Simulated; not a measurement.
# Ba2O6B2W, a composed functional: a self-consistent calculation at fixed positions

Program: an electronic-structure code (development build), plane waves with its own PAW datasets. The cell is a crystal's, with a point defect. It was generated, and needn't be a real material.

## Input

Lengths are in Å, energies in eV and positions fractional. Keys for the starting density, mixing and convergence are left out.

```yaml
crystal:
  lattice:
    - [2.640136, 4.583167, 0.034027]
    - [-2.629364, 4.576948, -0.048657]
    - [0.081626, -3.062077, 5.415849]
  atoms:
    - { symbol: Ba, position: [0.227454, 0.214581, 0.668765] }
    - { symbol: Ba, position: [0.77633, 0.784359, 0.336539] }
    - { symbol: O, position: [0.404171, 0.409268, 0.224252] }
    - { symbol: B, position: [0.592222, 0.578617, 0.777152] }
    - { symbol: O, position: [0.257888, 0.694133, 0.225984] }
    - { symbol: B, position: [0.269095, 0.254603, 0.221873] }
    - { symbol: O, position: [0.712301, 0.258319, 0.227651] }
    - { symbol: O, position: [0.741181, 0.292435, 0.768895] }
    - { symbol: O, position: [0.291331, 0.737844, 0.771563] }
    - { symbol: O, position: [0.741782, 0.738677, 0.770638] }
    - { symbol: W, position: [0.993885, 0.999414, 0.001059] }
kpoints:
  mp_grid: { grid: [4, 4, 4], shift: [0.5, 0.5, 0.0] }
magnetization:
  spin_polarized: false
scf:
  occupations: { method: fermi_dirac }
  lower_state_search: "off"
hamiltonian:
  pseudopotentials: { kind: paw }
  xc: { exchange: { slater: 0.65, rpw86: 0.35 }, correlation: pbe }
basis:
  ecutwfc: 420
```

## Result

- Free energy: -25458.8429 eV per cell, -2314.4403 eV per atom (its zero depends on the PAW datasets)
- Energy extrapolated to zero smearing: -25458.7963 eV per cell
- Valence electrons: 76
- k-points at the start of the run: 32
- Spin: not polarised

Electrons near each atom are the smooth valence density's integral over a sphere (radii in Å: Ba 1.40, O 0.95, B 1.15, W 1.40). The spheres may overlap, only waves up to 11 Å⁻¹ are summed, and the values aren't ionic charges.

| Atom | Electrons |
|---|---|
| Ba 1 | 7.48 |
| Ba 2 | 7.53 |
| O 3 | 6.39 |
| B 4 | 5.55 |
| O 5 | 5.98 |
| B 6 | 4.03 |
| O 7 | 5.85 |
| O 8 | 5.94 |
| O 9 | 5.88 |
| O 10 | 5.84 |
| W 11 | 12.86 |

Long-wave Fourier components of the smooth valence density, as its integral over the cell times exp(-iG·r), in electrons:

| h k l | d, Å | Re | Im |
|---|---|---|---|
| 0 0 1 | 5.409 | 9.59 | 0.08 |
| 1 0 0 | 4.430 | 2.70 | 1.61 |
| 1 1 -1 | 4.412 | 2.49 | 4.68 |
| 0 1 0 | 4.359 | 2.59 | 1.03 |
| 0 1 -1 | 4.026 | 9.00 | -2.31 |
| 1 1 0 | 3.983 | 14.9 | 3.15 |
| 1 0 -1 | 3.940 | 9.31 | -1.91 |
| 1 0 1 | 3.074 | 2.80 | 1.89 |
| 1 1 -2 | 3.042 | -3.10 | -0.82 |
| 0 1 1 | 2.989 | 2.12 | 2.08 |
| 0 0 2 | 2.704 | -21.9 | -0.47 |
| 0 1 -2 | 2.681 | 19.9 | -1.65 |
| 2 1 -1 | 2.644 | 11.3 | 0.34 |
| 1 1 1 | 2.644 | 20.2 | -3.11 |

This state isn't known to be the ground state.
